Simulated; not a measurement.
# Se8Au2P2, RPBE: a self-consistent calculation at fixed positions

Program: an electronic-structure code (development build), plane waves with its own PAW datasets. The cell is a known structure type with other elements put in, then strained and with its atoms displaced. It was generated, and needn't be a real material.

## Input

Lengths are in Å, energies in eV and positions fractional. Keys for the starting density, mixing and convergence are left out.

```yaml
crystal:
  lattice:
    - [6.140876, 0.103435, 0.093308]
    - [1.468584, 6.945488, 0.013269]
    - [0.50682, 1.634009, 8.360926]
  atoms:
    - { symbol: Se, position: [0.416526, 0.24993, 0.358811] }
    - { symbol: Se, position: [0.576781, 0.748463, 0.629314] }
    - { symbol: Se, position: [0.044748, 0.029841, 0.704537] }
    - { symbol: Se, position: [0.946513, 0.97509, 0.297686] }
    - { symbol: Se, position: [0.159454, 0.532907, 0.667353] }
    - { symbol: Se, position: [0.84124, 0.477203, 0.330045] }
    - { symbol: Au, position: [0.996872, 0.998338, 0.003627] }
    - { symbol: Au, position: [0.511496, 0.497107, 0.495289] }
    - { symbol: Se, position: [0.724083, 0.28723, 0.98979] }
    - { symbol: Se, position: [0.279846, 0.713364, 0.018937] }
    - { symbol: P, position: [0.726976, 0.247665, 0.249855] }
    - { symbol: P, position: [0.254295, 0.758057, 0.753128] }
kpoints:
  mp_grid: { grid: [3, 3, 2], shift: [0.5, 0.0, 0.5] }
magnetization:
  spin_polarized: false
scf:
  occupations: { method: gaussian, width: 0.0308 }
  lower_state_search: "off"
hamiltonian:
  pseudopotentials: { kind: paw }
  xc: rpbe
basis:
  ecutwfc: 420
```

## Result

- Free energy: -71645.6369 eV per cell, -5970.4697 eV per atom (its zero depends on the PAW datasets)
- Energy extrapolated to zero smearing: -71645.6369 eV per cell
- Valence electrons: 176
- k-points at the start of the run: 9
- Spin: not polarised

Electrons near each atom are the smooth valence density's integral over a sphere (radii in Å: Se 1.40, Au 1.40, P 1.39). The spheres may overlap, only waves up to 11 Å⁻¹ are summed, and the values aren't ionic charges.

| Atom | Electrons |
|---|---|
| Se 1 | 15.27 |
| Se 2 | 15.18 |
| Se 3 | 15.26 |
| Se 4 | 15.26 |
| Se 5 | 15.23 |
| Se 6 | 15.24 |
| Au 7 | 18.13 |
| Au 8 | 18.05 |
| Se 9 | 15.27 |
| Se 10 | 15.19 |
| P 11 | 5.66 |
| P 12 | 5.56 |

Long-wave Fourier components of the smooth valence density, as its integral over the cell times exp(-iG·r), in electrons:

| h k l | d, Å | Re | Im |
|---|---|---|---|
| 0 0 1 | 8.354 | -13.1 | -2.55 |
| 0 1 0 | 6.794 | -6.58 | 0.35 |
| 1 0 0 | 5.984 | 11.9 | 1.74 |
| 0 1 1 | 5.841 | 6.16 | -0.17 |
| 1 1 0 | 5.056 | 65.9 | -0.20 |
| 1 0 1 | 4.945 | 49.9 | 0.32 |
| 0 1 -1 | 4.841 | 54.3 | -1.18 |
| 1 0 -1 | 4.788 | 5.28 | -2.05 |
| 1 1 1 | 4.692 | 42.0 | 1.50 |
| 0 0 2 | 4.177 | 10.7 | -1.25 |
| 1 -1 0 | 4.081 | 20.2 | -0.57 |
| 1 1 -1 | 4.033 | 23.2 | 0.97 |
| 0 1 2 | 3.904 | 17.0 | 0.91 |
| 1 -1 -1 | 3.805 | -1.18 | 1.54 |

This state isn't known to be the ground state.
